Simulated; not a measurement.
# MgAuSn, a composed functional: a self-consistent calculation at fixed positions

Program: an electronic-structure code (development build), plane waves with its own PAW datasets. The cell is a crystal's, with a point defect. It was generated, and needn't be a real material.

## Input

Lengths are in Å, energies in eV and positions fractional. Keys for the starting density, mixing and convergence are left out.

```yaml
crystal:
  lattice:
    - [0.075975, 3.076118, 3.348376]
    - [3.459277, -0.087219, 3.511571]
    - [3.308381, 3.088417, 0.063676]
  atoms:
    - { symbol: Mg, position: [0.97998, 0.969481, 0.039104] }
    - { symbol: Au, position: [0.251955, 0.241871, 0.232278] }
    - { symbol: Sn, position: [0.526582, 0.518976, 0.480764] }
kpoints:
  mp_grid: { grid: [3, 3, 3], shift: [0, 0, 0] }
magnetization:
  spin_polarized: false
scf:
  occupations: { method: fermi_dirac }
hamiltonian:
  pseudopotentials: { kind: paw }
  xc:
    exchange: pbe
    correlation: pbe
    exx: { coeff: 0.375, omega: 0.239 }
basis:
  ecutwfc: 420
```

## Result

The hybrid ran on the mesh above. Its free energy and density were then corrected to a 5×5×5 mesh, by adding the change that a PBE run showed between the two meshes.

- Free energy: -21109.5880 eV per cell, -7036.5293 eV per atom (its zero depends on the PAW datasets)
- Valence electrons: 43
- k-points at the start of the run: 14
- Spin: not polarised

Electrons near each atom are the smooth valence density's integral over a sphere (radii in Å: Mg 1.40, Au 1.40, Sn 1.40). The spheres may overlap, only waves up to 11 Å⁻¹ are summed, and the values aren't ionic charges.

| Atom | Electrons |
|---|---|
| Mg 1 | 8.86 |
| Au 2 | 17.98 |
| Sn 3 | 12.22 |

Long-wave Fourier components of the smooth valence density, as its integral over the cell times exp(-iG·r), in electrons:

| h k l | d, Å | Re | Im |
|---|---|---|---|
| 0 1 0 | 3.941 | -1.41 | -11.5 |
| 1 1 1 | 3.800 | -3.94 | 16.0 |
| 0 0 1 | 3.717 | -0.48 | -16.7 |
| 1 0 0 | 3.700 | -1.95 | -11.2 |
| 1 1 0 | 3.391 | 2.69 | -0.69 |
| 0 1 1 | 3.340 | 3.58 | -2.47 |
| 1 0 1 | 3.124 | 3.41 | -2.43 |
| 1 2 1 | 2.463 | 21.9 | 1.70 |
| 0 1 -1 | 2.332 | 20.6 | 0.63 |
| 1 -1 0 | 2.307 | 21.0 | -1.25 |
| 1 0 -1 | 2.304 | 20.4 | -0.55 |
| 2 1 1 | 2.265 | 20.2 | 0.40 |
| 1 1 2 | 2.257 | 20.3 | 0.84 |
| 1 2 0 | 2.087 | -0.60 | 12.5 |

This state isn't known to be the ground state.
